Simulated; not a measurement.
# PdN2Be2, a composed functional: a self-consistent calculation at fixed positions

Program: an electronic-structure code (development build), plane waves with its own PAW datasets. The cell is a known structure type with other elements put in, at an estimated volume. It was generated, and needn't be a real material.

## Input

Lengths are in Å, energies in eV and positions fractional. Keys for the starting density, mixing and convergence are left out.

```yaml
crystal:
  lattice:
    - [1.463345, 2.534583, 0.0]
    - [-1.463345, 2.534583, 0.0]
    - [0.0, 0.0, 5.038744]
  atoms:
    - { symbol: Pd, position: [0.0, 0.0, 0.0] }
    - { symbol: "N", position: [0.33333, 0.33334, 0.2759] }
    - { symbol: "N", position: [0.66667, 0.66666, 0.7241] }
    - { symbol: Be, position: [0.33333, 0.33334, 0.622] }
    - { symbol: Be, position: [0.66667, 0.66666, 0.378] }
kpoints:
  mp_grid: { grid: [4, 4, 2], shift: [0, 0, 0] }
magnetization:
  spin_polarized: false
scf:
  occupations: { method: gaussian, width: 0.0511 }
hamiltonian:
  pseudopotentials: { kind: paw }
  xc: { preset: r2scan0, exx: 0.132 }
basis:
  ecutwfc: 500
```

## Result

The hybrid ran on the mesh above. Its free energy and density were then corrected to a 7×7×4 mesh, by adding the change that an r2SCAN run showed between the two meshes.

- Free energy: -7941.3226 eV per cell, -1588.2645 eV per atom (its zero depends on the PAW datasets)
- Valence electrons: 32
- k-points at the start of the run: 8
- Spin: not polarised

Electrons near each atom are the smooth valence density's integral over a sphere (radii in Å: Pd 1.40, N 1.02, Be 1.31). The spheres may overlap, only waves up to 11 Å⁻¹ are summed, and the values aren't ionic charges.

| Atom | Electrons |
|---|---|
| Pd 1 | 17.77 |
| N 2 | 5.18 |
| N 3 | 5.18 |
| Be 4 | 3.77 |
| Be 5 | 3.77 |

Long-wave Fourier components of the smooth valence density, as its integral over the cell times exp(-iG·r), in electrons:

| h k l | d, Å | Re | Im |
|---|---|---|---|
| 0 0 1 | 5.039 | 11.9 | 0.00 |
| 0 1 0 | 2.535 | 6.69 | 0.00 |
| 1 0 0 | 2.535 | 6.69 | 0.00 |
| 1 1 0 | 2.535 | 6.69 | 0.00 |
| 0 0 2 | 2.519 | 4.44 | 0.00 |
| 0 1 1 | 2.264 | 5.33 | 0.00 |
| 0 1 -1 | 2.264 | 13.6 | 0.00 |
| 1 0 1 | 2.264 | 5.33 | 0.00 |
| 1 0 -1 | 2.264 | 13.6 | 0.00 |
| 1 1 1 | 2.264 | 13.6 | 0.00 |
| 1 1 -1 | 2.264 | 5.33 | 0.00 |
| 0 1 2 | 1.787 | 8.76 | 0.00 |
| 0 1 -2 | 1.787 | 6.72 | 0.00 |
| 1 0 2 | 1.787 | 8.76 | 0.00 |

This state isn't known to be the ground state.
